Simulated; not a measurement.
# Ca7F16, PBE: a self-consistent calculation at fixed positions

Program: an electronic-structure code (development build), plane waves with its own PAW datasets. The cell is a crystal's, with a point defect. It was generated, and needn't be a real material.

## Input

Lengths are in Å, energies in eV and positions fractional. Keys for the starting density, mixing and convergence are left out.

```yaml
crystal:
  lattice:
    - [0.0, 5.4349899, 5.4349899]
    - [5.4349899, 0.0, 5.4349899]
    - [5.4349899, 5.4349899, 0.0]
  atoms:
    - { symbol: Ca, position: [0.0, 0.0, 0.5] }
    - { symbol: Ca, position: [0.0, 0.5, 0.0] }
    - { symbol: Ca, position: [0.0, 0.5, 0.5] }
    - { symbol: Ca, position: [0.5, 0.0, 0.0] }
    - { symbol: Ca, position: [0.5, 0.0, 0.5] }
    - { symbol: Ca, position: [0.5, 0.5, 0.0] }
    - { symbol: Ca, position: [0.5, 0.5, 0.5] }
    - { symbol: F, position: [0.131225985, 0.131225985, 0.131225985], spin: 0.25 }
    - { symbol: F, position: [0.131225985, 0.131225985, 0.606322045], spin: 0.25 }
    - { symbol: F, position: [0.131225985, 0.606322045, 0.131225985], spin: 0.25 }
    - { symbol: F, position: [0.125, 0.625, 0.625] }
    - { symbol: F, position: [0.606322045, 0.131225985, 0.131225985], spin: 0.25 }
    - { symbol: F, position: [0.625, 0.125, 0.625] }
    - { symbol: F, position: [0.625, 0.625, 0.125] }
    - { symbol: F, position: [0.625, 0.625, 0.625] }
    - { symbol: F, position: [0.375, 0.375, 0.375] }
    - { symbol: F, position: [0.375, 0.375, 0.875] }
    - { symbol: F, position: [0.375, 0.875, 0.375] }
    - { symbol: F, position: [0.393677955, 0.868774015, 0.868774015], spin: 0.25 }
    - { symbol: F, position: [0.875, 0.375, 0.375] }
    - { symbol: F, position: [0.868774015, 0.393677955, 0.868774015], spin: 0.25 }
    - { symbol: F, position: [0.868774015, 0.868774015, 0.393677955], spin: 0.25 }
    - { symbol: F, position: [0.868774015, 0.868774015, 0.868774015], spin: 0.25 }
kpoints:
  mp_grid: { grid: [3, 3, 3], shift: [0.0, 0.0, 0.0] }
magnetization:
  spin_polarized: true
scf:
  occupations: { method: gaussian, width: 0.0267 }
hamiltonian:
  pseudopotentials: { kind: paw }
  xc: pbe
basis:
  ecutwfc: 420
```

## Result

- Free energy: -25687.8094 eV per cell, -1116.8613 eV per atom (its zero depends on the PAW datasets)
- Energy extrapolated to zero smearing: -25687.8048 eV per cell
- Valence electrons: 182
- k-points at the start of the run: 4
- Spin: collinear
- Total spin moment of the cell: about 2.0 μB

Electrons near each atom are the smooth valence density's integral over a sphere (radii in Å: Ca 1.40, F 0.96). The spheres may overlap, only waves up to 11 Å⁻¹ are summed, and the values aren't ionic charges. The spin moments are the program's own, from other spheres that don't overlap.

| Atom | Electrons | Spin moment, μB |
|---|---|---|
| Ca 1 | 8.57 | 0.00 |
| Ca 2 | 8.57 | 0.00 |
| Ca 3 | 8.57 | 0.00 |
| Ca 4 | 8.57 | 0.00 |
| Ca 5 | 8.57 | 0.00 |
| Ca 6 | 8.57 | 0.00 |
| Ca 7 | 8.54 | 0.00 |
| F 8 | 6.65 | 0.19 |
| F 9 | 6.65 | 0.19 |
| F 10 | 6.65 | 0.19 |
| F 11 | 6.73 | 0.06 |
| F 12 | 6.65 | 0.19 |
| F 13 | 6.73 | 0.06 |
| F 14 | 6.73 | 0.06 |
| F 15 | 6.73 | 0.06 |
| F 16 | 6.73 | 0.06 |
| F 17 | 6.73 | 0.06 |
| F 18 | 6.73 | 0.06 |
| F 19 | 6.65 | 0.19 |
| F 20 | 6.73 | 0.06 |
| F 21 | 6.65 | 0.19 |
| F 22 | 6.65 | 0.19 |
| F 23 | 6.65 | 0.19 |

Long-wave Fourier components of the smooth valence density, as its integral over the cell times exp(-iG·r), in electrons:

| h k l | d, Å | Re | Im |
|---|---|---|---|
| 0 0 1 | 6.276 | -10.4 | 0.00 |
| 0 1 0 | 6.276 | -10.4 | 0.00 |
| 1 0 0 | 6.276 | -10.4 | 0.00 |
| 1 1 1 | 6.276 | -10.4 | 0.00 |
| 0 1 1 | 5.435 | -12.0 | 0.00 |
| 1 0 1 | 5.435 | -12.0 | 0.00 |
| 1 1 0 | 5.435 | -12.0 | 0.00 |
| 0 1 -1 | 3.843 | -6.37 | 0.00 |
| 1 0 -1 | 3.843 | -6.37 | 0.00 |
| 1 1 2 | 3.843 | -6.37 | 0.00 |
| 1 2 1 | 3.843 | -6.37 | 0.00 |
| 1 -1 0 | 3.843 | -6.37 | 0.00 |
| 2 1 1 | 3.843 | -6.37 | 0.00 |
| 0 1 2 | 3.277 | -6.30 | 0.00 |

This state isn't known to be the ground state.
